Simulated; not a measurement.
# La2Si4Al2, r2SCAN: a self-consistent calculation at fixed positions

Program: an electronic-structure code (development build), plane waves with its own PAW datasets. The cell matches entry 7222181 of the Crystallography Open Database, at 0.991 times its volume per atom.

## Input

Lengths are in Å, energies in eV and positions fractional. Keys for the starting density, mixing and convergence are left out.

```yaml
crystal:
  lattice:
    - [2.091723, 3.622969, 0.0]
    - [-2.091723, 3.622969, 0.0]
    - [0.0, 0.0, 11.402784]
  atoms:
    - { symbol: La, position: [0.0, 0.0, 0.1867] }
    - { symbol: La, position: [0.0, 0.0, 0.8133] }
    - { symbol: Si, position: [0.3333, 0.3334, 0.9935] }
    - { symbol: Si, position: [0.6667, 0.6666, 0.0065] }
    - { symbol: Si, position: [0.3333, 0.3334, 0.3593] }
    - { symbol: Si, position: [0.6667, 0.6666, 0.6407] }
    - { symbol: Al, position: [0.3333, 0.3334, 0.583] }
    - { symbol: Al, position: [0.6667, 0.6666, 0.417] }
kpoints:
  mp_grid: { grid: [5, 5, 2], shift: [0.0, 0.0, 0.5] }
magnetization:
  spin_polarized: false
scf:
  occupations: { method: fermi_dirac, width: 0.0462 }
  lower_state_search: "off"
hamiltonian:
  pseudopotentials: { kind: paw }
  xc: r2scan
basis:
  ecutwfc: 500
```

## Result

- Free energy: -16170.8819 eV per cell, -2021.3602 eV per atom (its zero depends on the PAW datasets)
- Energy extrapolated to zero smearing: -16170.8613 eV per cell
- Valence electrons: 44
- k-points at the start of the run: 15
- Spin: not polarised

Electrons near each atom are the smooth valence density's integral over a sphere (radii in Å: La 1.40, Si 1.40, Al 1.40). The spheres may overlap, only waves up to 11 Å⁻¹ are summed, and the values aren't ionic charges.

| Atom | Electrons |
|---|---|
| La 1 | 8.23 |
| La 2 | 8.23 |
| Si 3 | 3.49 |
| Si 4 | 3.49 |
| Si 5 | 3.53 |
| Si 6 | 3.53 |
| Al 7 | 2.16 |
| Al 8 | 2.16 |

Long-wave Fourier components of the smooth valence density, as its integral over the cell times exp(-iG·r), in electrons:

| h k l | d, Å | Re | Im |
|---|---|---|---|
| 0 0 1 | 11.403 | 5.87 | 0.00 |
| 0 0 2 | 5.701 | -4.72 | 0.00 |
| 0 0 3 | 3.801 | -3.54 | 0.00 |
| 0 1 0 | 3.623 | 6.13 | 0.00 |
| 1 0 0 | 3.623 | 6.13 | 0.00 |
| 1 1 0 | 3.623 | 6.13 | 0.00 |
| 0 1 1 | 3.453 | 2.69 | 0.00 |
| 0 1 -1 | 3.453 | 5.34 | 0.00 |
| 1 0 1 | 3.453 | 2.69 | 0.00 |
| 1 0 -1 | 3.453 | 5.34 | 0.00 |
| 1 1 1 | 3.453 | 5.34 | 0.00 |
| 1 1 -1 | 3.453 | 2.69 | 0.00 |
| 0 1 2 | 3.058 | -5.45 | 0.00 |
| 0 1 -2 | 3.058 | -8.30 | 0.00 |

This state isn't known to be the ground state.
